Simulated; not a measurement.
# SrBiCs2Cl6, a composed functional: a self-consistent calculation at fixed positions

Program: an electronic-structure code (development build), plane waves with its own PAW datasets. The cell is a known structure type with other elements put in, at an estimated volume, with no exact symmetry. It was generated, and needn't be a real material.

## Input

Lengths are in Å, energies in eV and positions fractional. Keys for the starting density, mixing and convergence are left out.

```yaml
crystal:
  lattice:
    - [-0.00678975, 5.68721528, 5.61131497]
    - [5.49883179, 0.08861352, 5.5159117]
    - [5.60695529, 5.69993552, -0.01950999]
  atoms:
    - { symbol: Sr, position: [0.948624, 0.001859, 0.000107] }
    - { symbol: Bi, position: [0.472181, 0.524221, 0.473129] }
    - { symbol: Cs, position: [0.224107, 0.264768, 0.258966] }
    - { symbol: Cs, position: [0.771332, 0.759698, 0.743171] }
    - { symbol: Cl, position: [0.722995, 0.292898, 0.252707] }
    - { symbol: Cl, position: [0.260924, 0.718287, 0.282872] }
    - { symbol: Cl, position: [0.237853, 0.758858, 0.747942] }
    - { symbol: Cl, position: [0.783377, 0.203018, 0.747182] }
    - { symbol: Cl, position: [0.255036, 0.246889, 0.742291] }
    - { symbol: Cl, position: [0.73107, 0.754141, 0.279052] }
kpoints:
  mp_grid: { grid: [3, 3, 3], shift: [0.5, 0.0, 0.5] }
magnetization:
  spin_polarized: false
scf:
  occupations: { method: methfessel_paxton, width: 0.0128 }
  lower_state_search: "off"
hamiltonian:
  pseudopotentials: { kind: paw }
  xc: { exchange: pbe, correlation: none }
basis:
  ecutwfc: 420
```

## Result

- Free energy: -33311.9334 eV per cell, -3331.1933 eV per atom (its zero depends on the PAW datasets)
- Energy extrapolated to zero smearing: -33311.9333 eV per cell
- Valence electrons: 85
- k-points at the start of the run: 14
- Spin: not polarised

Electrons near each atom are the smooth valence density's integral over a sphere (radii in Å: Sr 1.40, Bi 1.40, Cs 1.40, Cl 1.28). The spheres may overlap, only waves up to 11 Å⁻¹ are summed, and the values aren't ionic charges.

| Atom | Electrons |
|---|---|
| Sr 1 | 8.20 |
| Bi 2 | 12.88 |
| Cs 3 | 6.64 |
| Cs 4 | 6.64 |
| Cl 5 | 6.25 |
| Cl 6 | 6.34 |
| Cl 7 | 6.22 |
| Cl 8 | 6.30 |
| Cl 9 | 6.20 |
| Cl 10 | 6.26 |

Long-wave Fourier components of the smooth valence density, as its integral over the cell times exp(-iG·r), in electrons:

| h k l | d, Å | Re | Im |
|---|---|---|---|
| 0 0 1 | 6.512 | -8.05 | -1.67 |
| 1 0 0 | 6.492 | -3.43 | 0.17 |
| 1 1 1 | 6.480 | -7.08 | 0.26 |
| 0 1 0 | 6.345 | -5.02 | 2.09 |
| 1 0 1 | 5.648 | 18.1 | 10.2 |
| 1 1 0 | 5.572 | 18.3 | 3.65 |
| 0 1 1 | 5.555 | 18.6 | 3.98 |
| 1 1 2 | 3.997 | 14.8 | 4.97 |
| 2 1 1 | 3.994 | 13.6 | 8.55 |
| 1 0 -1 | 3.975 | 15.2 | -0.49 |
| 0 1 -1 | 3.940 | 15.3 | -9.15 |
| 1 -1 0 | 3.925 | 15.7 | 7.35 |
| 1 2 1 | 3.894 | 14.8 | 5.46 |
| 2 1 2 | 3.420 | -0.46 | -1.76 |

This state isn't known to be the ground state.
